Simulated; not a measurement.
# Sb2TmMg2, r2SCAN: a self-consistent calculation at fixed positions

Program: an electronic-structure code (development build), plane waves with its own PAW datasets. The cell is a known structure type with other elements put in, then strained and with its atoms displaced. It was generated, and needn't be a real material.

## Input

Lengths are in Å, energies in eV and positions fractional. Keys for the starting density, mixing and convergence are left out.

```yaml
crystal:
  lattice:
    - [4.774889, -0.004867, -0.03803]
    - [-2.391659, 3.937259, 0.076215]
    - [-0.061666, 0.107099, 7.681611]
  atoms:
    - { symbol: Sb, position: [0.637494, 0.309943, 0.238322] }
    - { symbol: Sb, position: [0.363639, 0.759945, 0.756277] }
    - { symbol: Tm, position: [0.038984, 0.16591, 0.037611] }
    - { symbol: Mg, position: [0.702508, 0.344738, 0.623892] }
    - { symbol: Mg, position: [0.361417, 0.721603, 0.380289] }
kpoints:
  mp_grid: { grid: [5, 5, 3], shift: [0.0, 0.0, 0.5] }
magnetization:
  spin_polarized: false
scf:
  occupations: { method: fermi_dirac }
  lower_state_search: standard
hamiltonian:
  pseudopotentials: { kind: paw }
  xc: r2scan
basis:
  ecutwfc: 500
```

## Result

- Free energy: -29775.9573 eV per cell, -5955.1915 eV per atom (its zero depends on the PAW datasets)
- Energy extrapolated to zero smearing: -29775.8052 eV per cell
- Valence electrons: 73
- k-points at the start of the run: 38
- Spin: not polarised

Electrons near each atom are the smooth valence density's integral over a sphere (radii in Å: Sb 1.40, Tm 1.40, Mg 1.40). The spheres may overlap, only waves up to 11 Å⁻¹ are summed, and the values aren't ionic charges.

| Atom | Electrons |
|---|---|
| Sb 1 | 13.39 |
| Sb 2 | 13.32 |
| Tm 3 | 20.87 |
| Mg 4 | 8.95 |
| Mg 5 | 8.94 |

Long-wave Fourier components of the smooth valence density, as its integral over the cell times exp(-iG·r), in electrons:

| h k l | d, Å | Re | Im |
|---|---|---|---|
| 0 0 1 | 7.678 | 8.93 | -4.75 |
| 1 -1 0 | 4.085 | -11.4 | 9.90 |
| 1 0 0 | 4.078 | -4.31 | -2.88 |
| 0 1 0 | 3.934 | -0.02 | -13.6 |
| 0 0 2 | 3.839 | -4.88 | -8.91 |
| 1 -1 -1 | 3.650 | 22.4 | 17.9 |
| 1 0 1 | 3.604 | 26.3 | -6.96 |
| 1 0 -1 | 3.600 | 15.2 | -2.50 |
| 1 -1 1 | 3.564 | 13.8 | 5.38 |
| 0 1 1 | 3.542 | -1.53 | -15.5 |
| 0 1 -1 | 3.461 | 25.3 | -15.8 |
| 1 -1 -2 | 2.838 | 27.0 | 17.2 |
| 1 0 2 | 2.797 | 35.1 | -12.3 |
| 1 0 -2 | 2.794 | 12.2 | 5.22 |

This state isn't known to be the ground state.
